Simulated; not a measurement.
# SO2H2, r2SCAN: a self-consistent calculation at fixed positions

Program: an electronic-structure code (development build), plane waves with its own PAW datasets. The system is an isolated atom, molecule or cluster in a periodic box.

## Input

Lengths are in Å, energies in eV and positions fractional. Keys for the starting density, mixing and convergence are left out.

```yaml
crystal:
  lattice:
    - [10.276569, 0.0, 0.0]
    - [0.0, 9.96867, 0.0]
    - [0.0, 0.0, 9.026808]
  atoms:
    - { symbol: S, position: [0.585130993, 0.431514223, 0.431678338] }
    - { symbol: O, position: [0.456032873, 0.390892419, 0.528751854] }
    - { symbol: O, position: [0.591019513, 0.60134317, 0.463842179] }
    - { symbol: H, position: [0.379180797, 0.433489907, 0.499247628] }
    - { symbol: H, position: [0.620819203, 0.609107581, 0.568321662] }
kpoints:
  mp_grid: { grid: [1, 1, 1], shift: [0.0, 0.0, 0.0] }
magnetization:
  spin_polarized: false
scf:
  occupations: { method: fermi_dirac }
  lower_state_search: "off"
hamiltonian:
  pseudopotentials: { kind: paw }
  xc: r2scan
basis:
  ecutwfc: 500
```

## Result

- Free energy: -2072.3590 eV per cell, -414.4718 eV per atom (its zero depends on the PAW datasets)
- Energy extrapolated to zero smearing: -2072.3590 eV per cell
- Valence electrons: 20
- k-points at the start of the run: 1
- Spin: not polarised

Electrons near each atom are the smooth valence density's integral over a sphere (radii in Å: S 1.32, O 0.95, H 0.66). The spheres may overlap, only waves up to 11 Å⁻¹ are summed, and the values aren't ionic charges.

| Atom | Electrons |
|---|---|
| S 1 | 6.05 |
| O 2 | 5.97 |
| O 3 | 5.83 |
| H 4 | 1.13 |
| H 5 | 0.99 |

Long-wave Fourier components of the smooth valence density, as its integral over the cell times exp(-iG·r), in electrons:

| h k l | d, Å | Re | Im |
|---|---|---|---|
| 1 0 0 | 10.277 | -16.8 | 4.46 |
| 0 1 0 | 9.969 | -15.7 | -2.37 |
| 0 0 1 | 9.027 | -18.0 | -2.22 |
| 1 1 0 | 7.155 | 10.9 | -1.28 |
| 1 -1 0 | 7.155 | 15.5 | -5.97 |
| 1 0 1 | 6.782 | 17.0 | -2.12 |
| 1 0 -1 | 6.782 | 13.3 | -5.51 |
| 0 1 1 | 6.691 | 14.6 | 3.91 |
| 0 1 -1 | 6.691 | 13.7 | 0.09 |
| 1 1 1 | 5.607 | -11.6 | -0.64 |
| 1 1 -1 | 5.607 | -7.58 | 2.80 |
| 1 -1 1 | 5.607 | -15.2 | 3.90 |
| 1 -1 -1 | 5.607 | -13.1 | 6.34 |
| 2 0 0 | 5.138 | 9.24 | -5.92 |

This state isn't known to be the ground state.
